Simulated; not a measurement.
# TaO6Ba2Tb, revPBE +U: a self-consistent calculation at fixed positions

Program: an electronic-structure code (development build), plane waves with its own PAW datasets. The cell is a known structure type with other elements put in, then strained and with its atoms displaced. It was generated, and needn't be a real material.

## Input

Lengths are in Å, energies in eV and positions fractional. Keys for the starting density, mixing and convergence are left out.

```yaml
crystal:
  lattice:
    - [0.004194, 6.140339, -0.085139]
    - [6.179636, 0.004194, 0.016999]
    - [3.079868, 3.132602, -4.232797]
  atoms:
    - { symbol: Ta, position: [0.502453, 0.501307, 0.999999] }
    - { symbol: O, position: [0.290151, 0.241915, 0.998622] }
    - { symbol: O, position: [0.246571, 0.708493, 0.989114] }
    - { symbol: O, position: [0.703812, 0.759154, 0.999321] }
    - { symbol: O, position: [0.750009, 0.287003, 0.009666] }
    - { symbol: Ba, position: [0.752961, 0.257577, 0.493162] }
    - { symbol: Ba, position: [0.244982, 0.745644, 0.500108] }
    - { symbol: O, position: [0.263936, 0.264378, 0.464051] }
    - { symbol: O, position: [0.726068, 0.728414, 0.54239] }
    - { symbol: Tb, position: [0.001186, 0.99432, 0.000632] }
kpoints:
  mp_grid: { grid: [4, 4, 4], shift: [0.0, 0.0, 0.5] }
magnetization:
  spin_polarized: false
scf:
  occupations: { method: fermi_dirac, width: 0.0664 }
hamiltonian:
  pseudopotentials: { kind: paw }
  xc: revpbe
  hubbard:
    projectors: all-electron-ortho-atomic
    sites: [{ species: Tb, l: f, u_eff: 3.29 }]
basis:
  ecutwfc: 420
```

## Result

- Free energy: -35227.1361 eV per cell, -3522.7136 eV per atom (its zero depends on the PAW datasets)
- Energy extrapolated to zero smearing: -35227.1361 eV per cell
- Valence electrons: 88
- k-points at the start of the run: 32
- Spin: not polarised

Electrons near each atom are the smooth valence density's integral over a sphere (radii in Å: Ta 1.40, O 0.95, Ba 1.40, Tb 1.40). The spheres may overlap, only waves up to 11 Å⁻¹ are summed, and the values aren't ionic charges.

| Atom | Electrons |
|---|---|
| Ta 1 | 11.87 |
| O 2 | 5.68 |
| O 3 | 5.70 |
| O 4 | 5.70 |
| O 5 | 5.70 |
| Ba 6 | 7.36 |
| Ba 7 | 7.36 |
| O 8 | 5.74 |
| O 9 | 5.75 |
| Tb 10 | 16.88 |

Eigenvalues of the Hubbard occupation matrices (for one spin):

- Tb 10 4f: 0.01 0.04 0.06 1.00 1.00 1.00 1.00

Long-wave Fourier components of the smooth valence density, as its integral over the cell times exp(-iG·r), in electrons:

| h k l | d, Å | Re | Im |
|---|---|---|---|
| 1 0 1 | 5.023 | 2.08 | -0.12 |
| 0 1 0 | 4.990 | 1.80 | 0.53 |
| 0 1 1 | 4.963 | 1.60 | 0.49 |
| 1 0 0 | 4.890 | 1.82 | -0.08 |
| 1 1 1 | 4.358 | 22.3 | 0.36 |
| 1 -1 0 | 4.352 | 22.4 | -0.52 |
| 0 0 1 | 4.197 | 22.8 | 0.03 |
| 0 2 1 | 3.090 | 17.8 | 0.67 |
| 2 0 1 | 3.069 | 17.6 | -0.38 |
| 1 -1 1 | 3.058 | 16.0 | 0.02 |
| 1 1 2 | 3.048 | 15.9 | 0.25 |
| 1 1 0 | 2.999 | 15.8 | -0.26 |
| 1 -1 -1 | 2.986 | 15.8 | -0.59 |
| 1 -2 0 | 2.634 | 11.2 | -0.80 |

This state isn't known to be the ground state.
